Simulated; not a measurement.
# Si4Hf2, ωPBEh: a self-consistent calculation at fixed positions

Program: an electronic-structure code (development build), plane waves with its own PAW datasets. The cell is strained, with displaced atoms. It was generated, and needn't be a real material.

## Input

Lengths are in Å, energies in eV and positions fractional. Keys for the starting density, mixing and convergence are left out.

```yaml
crystal:
  lattice:
    - [3.71626, 0.057014, 0.031955]
    - [1.745018, -7.244988, -0.065976]
    - [-0.031686, -0.04096, -3.805558]
  atoms:
    - { symbol: Si, position: [0.468615, 0.129584, 0.765079] }
    - { symbol: Si, position: [0.512953, 0.87296, 0.257994] }
    - { symbol: Hf, position: [0.03779, 0.810265, 0.698585] }
    - { symbol: Hf, position: [0.892396, 0.213746, 0.254539] }
    - { symbol: Si, position: [0.745259, 0.503693, 0.760503] }
    - { symbol: Si, position: [0.256912, 0.494501, 0.261893] }
kpoints:
  mp_grid: { grid: [3, 2, 3], shift: [0, 0, 0] }
magnetization:
  spin_polarized: false
scf:
  occupations: { method: fermi_dirac }
hamiltonian:
  pseudopotentials: { kind: paw }
  xc: wpbeh
basis:
  ecutwfc: 420
```

## Result

The hybrid ran on the mesh above. Its free energy and density were then corrected to a 5×3×5 mesh, by adding the change that a PBE run showed between the two meshes.

- Free energy: -33974.3308 eV per cell, -5662.3885 eV per atom (its zero depends on the PAW datasets)
- Valence electrons: 68
- k-points at the start of the run: 10
- Spin: not polarised

Electrons near each atom are the smooth valence density's integral over a sphere (radii in Å: Si 1.40, Hf 1.40). The spheres may overlap, only waves up to 11 Å⁻¹ are summed, and the values aren't ionic charges.

| Atom | Electrons |
|---|---|
| Si 1 | 3.51 |
| Si 2 | 3.52 |
| Hf 3 | 24.10 |
| Hf 4 | 24.09 |
| Si 5 | 3.35 |
| Si 6 | 3.36 |

Long-wave Fourier components of the smooth valence density, as its integral over the cell times exp(-iG·r), in electrons:

| h k l | d, Å | Re | Im |
|---|---|---|---|
| 0 1 0 | 7.270 | 12.3 | -1.15 |
| 0 0 1 | 3.804 | -6.88 | -1.04 |
| 0 2 0 | 3.635 | -28.5 | 4.87 |
| 1 0 0 | 3.626 | 30.6 | 7.45 |
| 1 1 0 | 3.573 | 23.7 | 3.70 |
| 0 1 1 | 3.401 | -35.0 | -2.89 |
| 0 1 -1 | 3.341 | 30.2 | -7.47 |
| 1 -1 0 | 2.993 | -6.17 | -1.64 |
| 1 2 0 | 2.906 | -16.6 | -1.13 |
| 0 2 1 | 2.657 | -11.7 | -0.11 |
| 1 0 -1 | 2.653 | -17.5 | -1.27 |
| 1 1 -1 | 2.618 | 18.1 | -0.03 |
| 0 2 -1 | 2.600 | 19.6 | -6.57 |
| 1 0 1 | 2.597 | 6.94 | 3.19 |

This state isn't known to be the ground state.
